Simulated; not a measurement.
# Hf3Ir8, r2SCAN: a self-consistent calculation at fixed positions

Program: an electronic-structure code (development build), plane waves with its own PAW datasets. The cell is a crystal's, with a point defect. It was generated, and needn't be a real material.

## Input

Lengths are in Å, energies in eV and positions fractional. Keys for the starting density, mixing and convergence are left out.

```yaml
crystal:
  lattice:
    - [5.148109, 0.001676, -0.001358]
    - [-2.572603, 4.453849, -0.00064]
    - [-0.002232, -0.002504, 8.461555]
  atoms:
    - { symbol: Hf, position: [0.342225, 0.662261, 0.064244] }
    - { symbol: Hf, position: [0.672605, 0.334197, 0.56485] }
    - { symbol: Hf, position: [0.331925, 0.666296, 0.433452] }
    - { symbol: Ir, position: [0.829235, 0.655304, 0.25148] }
    - { symbol: Ir, position: [0.166312, 0.838449, 0.75031] }
    - { symbol: Ir, position: [0.334984, 0.16147, 0.249804] }
    - { symbol: Ir, position: [0.171737, 0.328093, 0.754028] }
    - { symbol: Ir, position: [0.824058, 0.167267, 0.251356] }
    - { symbol: Ir, position: [0.667215, 0.838843, 0.746291] }
    - { symbol: Ir, position: [0.004466, 0.002011, 0.003633] }
    - { symbol: Ir, position: [0.000523, 0.997792, 0.499269] }
kpoints:
  mp_grid: { grid: [4, 4, 2], shift: [0.5, 0.0, 0.5] }
magnetization:
  spin_polarized: false
scf:
  occupations: { method: fermi_dirac }
  lower_state_search: "off"
hamiltonian:
  pseudopotentials: { kind: paw }
  xc: r2scan
basis:
  ecutwfc: 500
```

## Result

- Free energy: -142794.2620 eV per cell, -12981.2965 eV per atom (its zero depends on the PAW datasets)
- Energy extrapolated to zero smearing: -142794.1632 eV per cell
- Valence electrons: 214
- k-points at the start of the run: 16
- Spin: not polarised

Electrons near each atom are the smooth valence density's integral over a sphere (radii in Å: Hf 1.40, Ir 1.40). The spheres may overlap, only waves up to 11 Å⁻¹ are summed, and the values aren't ionic charges.

| Atom | Electrons |
|---|---|
| Hf 1 | 23.78 |
| Hf 2 | 23.86 |
| Hf 3 | 23.92 |
| Ir 4 | 16.37 |
| Ir 5 | 16.31 |
| Ir 6 | 16.39 |
| Ir 7 | 16.30 |
| Ir 8 | 16.37 |
| Ir 9 | 16.30 |
| Ir 10 | 16.21 |
| Ir 11 | 16.36 |

Long-wave Fourier components of the smooth valence density, as its integral over the cell times exp(-iG·r), in electrons:

| h k l | d, Å | Re | Im |
|---|---|---|---|
| 0 0 1 | 8.462 | -22.5 | -10.2 |
| 1 0 0 | 4.459 | 6.18 | -17.3 |
| 1 -1 0 | 4.456 | 7.62 | 17.4 |
| 0 1 0 | 4.455 | 7.74 | 17.0 |
| 0 0 2 | 4.231 | -8.83 | -14.5 |
| 1 0 -1 | 3.946 | 6.47 | -21.8 |
| 1 0 1 | 3.943 | 8.93 | -11.8 |
| 1 -1 -1 | 3.943 | 12.0 | 11.2 |
| 0 1 -1 | 3.943 | 8.82 | 9.51 |
| 1 -1 1 | 3.943 | 10.3 | 21.7 |
| 0 1 1 | 3.941 | 8.27 | 20.2 |
| 1 0 -2 | 3.070 | -19.3 | -17.1 |
| 0 1 -2 | 3.069 | 1.99 | 5.20 |
| 1 -1 -2 | 3.068 | 4.01 | 6.52 |

This state isn't known to be the ground state.
